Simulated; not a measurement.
# Nb6Os2C8, PBE: a self-consistent calculation at fixed positions

Program: an electronic-structure code (development build), plane waves with its own PAW datasets. The cell is a known structure type with other elements put in, at an estimated volume. It was generated, and needn't be a real material.

## Input

Lengths are in Å, energies in eV and positions fractional. Keys for the starting density, mixing and convergence are left out.

```yaml
crystal:
  lattice:
    - [0.0, 4.265723, 0.0]
    - [6.092803, -2.132861, 0.0]
    - [1.629965, 0.0, -6.087382]
  atoms:
    - { symbol: Nb, position: [0.5, 0.0, 0.0] }
    - { symbol: Nb, position: [0.5, 0.0, 0.5] }
    - { symbol: Nb, position: [0.18917, 0.37834, 0.9095] }
    - { symbol: Nb, position: [0.81083, 0.62166, 0.0905] }
    - { symbol: Nb, position: [0.19093, 0.38186, 0.4083] }
    - { symbol: Nb, position: [0.80907, 0.61814, 0.5917] }
    - { symbol: Os, position: [0.99973, 0.99946, 0.73824] }
    - { symbol: Os, position: [0.00027, 0.00054, 0.26176] }
    - { symbol: C, position: [0.7887, 0.2574, 0.685] }
    - { symbol: C, position: [0.5313, 0.7426, 0.315] }
    - { symbol: C, position: [0.2113, 0.7426, 0.315] }
    - { symbol: C, position: [0.4687, 0.2574, 0.685] }
    - { symbol: C, position: [0.5289, 0.7404, 0.815] }
    - { symbol: C, position: [0.7885, 0.2596, 0.185] }
    - { symbol: C, position: [0.4711, 0.2596, 0.185] }
    - { symbol: C, position: [0.2115, 0.7404, 0.815] }
kpoints:
  mp_grid: { grid: [5, 3, 3], shift: [0.5, 0.0, 0.5] }
magnetization:
  spin_polarized: false
scf:
  occupations: { method: fermi_dirac }
  lower_state_search: "off"
hamiltonian:
  pseudopotentials: { kind: paw }
  xc: pbe
basis:
  ecutwfc: 420
```

## Result

- Free energy: -52087.9636 eV per cell, -3255.4977 eV per atom (its zero depends on the PAW datasets)
- Energy extrapolated to zero smearing: -52087.8520 eV per cell
- Valence electrons: 142
- k-points at the start of the run: 23
- Spin: not polarised

Electrons near each atom are the smooth valence density's integral over a sphere (radii in Å: Nb 1.40, Os 1.40, C 1.06). The spheres may overlap, only waves up to 11 Å⁻¹ are summed, and the values aren't ionic charges.

| Atom | Electrons |
|---|---|
| Nb 1 | 12.02 |
| Nb 2 | 12.16 |
| Nb 3 | 11.90 |
| Nb 4 | 11.90 |
| Nb 5 | 11.94 |
| Nb 6 | 11.94 |
| Os 7 | 15.80 |
| Os 8 | 15.80 |
| C 9 | 4.57 |
| C 10 | 4.57 |
| C 11 | 4.57 |
| C 12 | 4.57 |
| C 13 | 4.58 |
| C 14 | 4.58 |
| C 15 | 4.58 |
| C 16 | 4.58 |

Long-wave Fourier components of the smooth valence density, as its integral over the cell times exp(-iG·r), in electrons:

| h k l | d, Å | Re | Im |
|---|---|---|---|
| 0 0 1 | 6.087 | -1.96 | 0.00 |
| 0 1 0 | 5.886 | 15.8 | 0.00 |
| 0 1 1 | 4.914 | -1.76 | 0.00 |
| 1 -1 0 | 4.011 | 9.70 | 0.00 |
| 1 0 0 | 4.011 | 9.69 | 0.00 |
| 0 1 -1 | 3.772 | -1.55 | 0.00 |
| 1 0 1 | 3.493 | -1.49 | 0.00 |
| 1 -1 -1 | 3.493 | -1.49 | 0.00 |
| 1 0 -1 | 3.221 | -1.22 | 0.00 |
| 1 -1 1 | 3.221 | -1.22 | 0.00 |
| 0 1 2 | 3.044 | -8.55 | 0.00 |
| 0 0 2 | 3.044 | -5.81 | 0.00 |
| 0 2 1 | 2.967 | -1.66 | 0.00 |
| 0 2 0 | 2.943 | 14.5 | 0.00 |

This state isn't known to be the ground state.
